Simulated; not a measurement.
# Si4Tm2, PBE +U: a self-consistent calculation at fixed positions

Program: an electronic-structure code (development build), plane waves with its own PAW datasets. The cell matches entry 1541214 of the Crystallography Open Database, at 0.965 times its volume per atom.

## Input

Lengths are in Å, energies in eV and positions fractional. Keys for the starting density, mixing and convergence are left out.

```yaml
crystal:
  lattice:
    - [3.71506602, 0.0, 4.02136136]
    - [-1.85753301, 3.21734598, 0.0]
    - [3.71506602, 0.0, -4.02136136]
  atoms:
    - { symbol: Si, position: [0.41665, 0.6667, 0.91665] }
    - { symbol: Si, position: [0.91665, 0.6667, 0.41665] }
    - { symbol: Si, position: [0.0833, 0.3333, 0.5833] }
    - { symbol: Si, position: [0.5833, 0.3333, 0.0833] }
    - { symbol: Tm, position: [0.0, 0.0, 0.0] }
    - { symbol: Tm, position: [0.5, 0.0, 0.5] }
kpoints:
  mp_grid: { grid: [4, 6, 4], shift: [0.0, 0.5, 0.0] }
magnetization:
  spin_polarized: true
scf:
  occupations: { method: gaussian, width: 0.0279 }
hamiltonian:
  pseudopotentials: { kind: paw }
  xc: pbe
  hubbard: { projectors: atomic, sites: [{ species: Tm, l: f, u_eff: 5.43 }] }
basis:
  ecutwfc: 420
```

## Result

- Free energy: -28366.3069 eV per cell, -4727.7178 eV per atom (its zero depends on the PAW datasets)
- Energy extrapolated to zero smearing: -28366.3066 eV per cell
- Valence electrons: 62
- k-points at the start of the run: 48 (the crystal's symmetry wasn't imposed)
- Spin: collinear
- Total spin moment of the cell: about 2.1 μB

Electrons near each atom are the smooth valence density's integral over a sphere (radii in Å: Si 1.40, Tm 1.40). The spheres may overlap, only waves up to 11 Å⁻¹ are summed, and the values aren't ionic charges. The spin moments are the program's own, from other spheres that don't overlap.

| Atom | Electrons | Spin moment, μB |
|---|---|---|
| Si 1 | 4.15 | 0.00 |
| Si 2 | 4.15 | 0.00 |
| Si 3 | 4.15 | 0.00 |
| Si 4 | 4.15 | 0.00 |
| Tm 5 | 21.22 | 1.07 |
| Tm 6 | 21.22 | 1.07 |

Long-wave Fourier components of the smooth valence density, as its integral over the cell times exp(-iG·r), in electrons:

| h k l | d, Å | Re | Im |
|---|---|---|---|
| 1 0 -1 | 4.021 | 28.6 | 0.00 |
| 0 1 0 | 3.217 | 30.2 | 0.00 |
| 1 0 1 | 3.217 | 30.2 | 0.00 |
| 1 -1 1 | 3.217 | 30.2 | 0.00 |
| 1 -1 -1 | 2.512 | 29.4 | 0.00 |
| 1 1 -1 | 2.512 | 29.4 | 0.00 |
| 0 0 2 | 2.512 | 29.4 | 0.00 |
| 0 1 -2 | 2.512 | 29.4 | 0.00 |
| 2 0 0 | 2.512 | 29.4 | 0.00 |
| 2 -1 0 | 2.512 | 29.4 | 0.00 |
| 2 0 -2 | 2.011 | 23.6 | 0.00 |
| 1 1 1 | 1.857 | 21.2 | 0.00 |
| 1 -2 1 | 1.857 | 21.2 | 0.00 |
| 2 -1 2 | 1.857 | 21.2 | 0.00 |

This state isn't known to be the ground state. An open f shell has many self-consistent states, and a run often ends in a higher one.
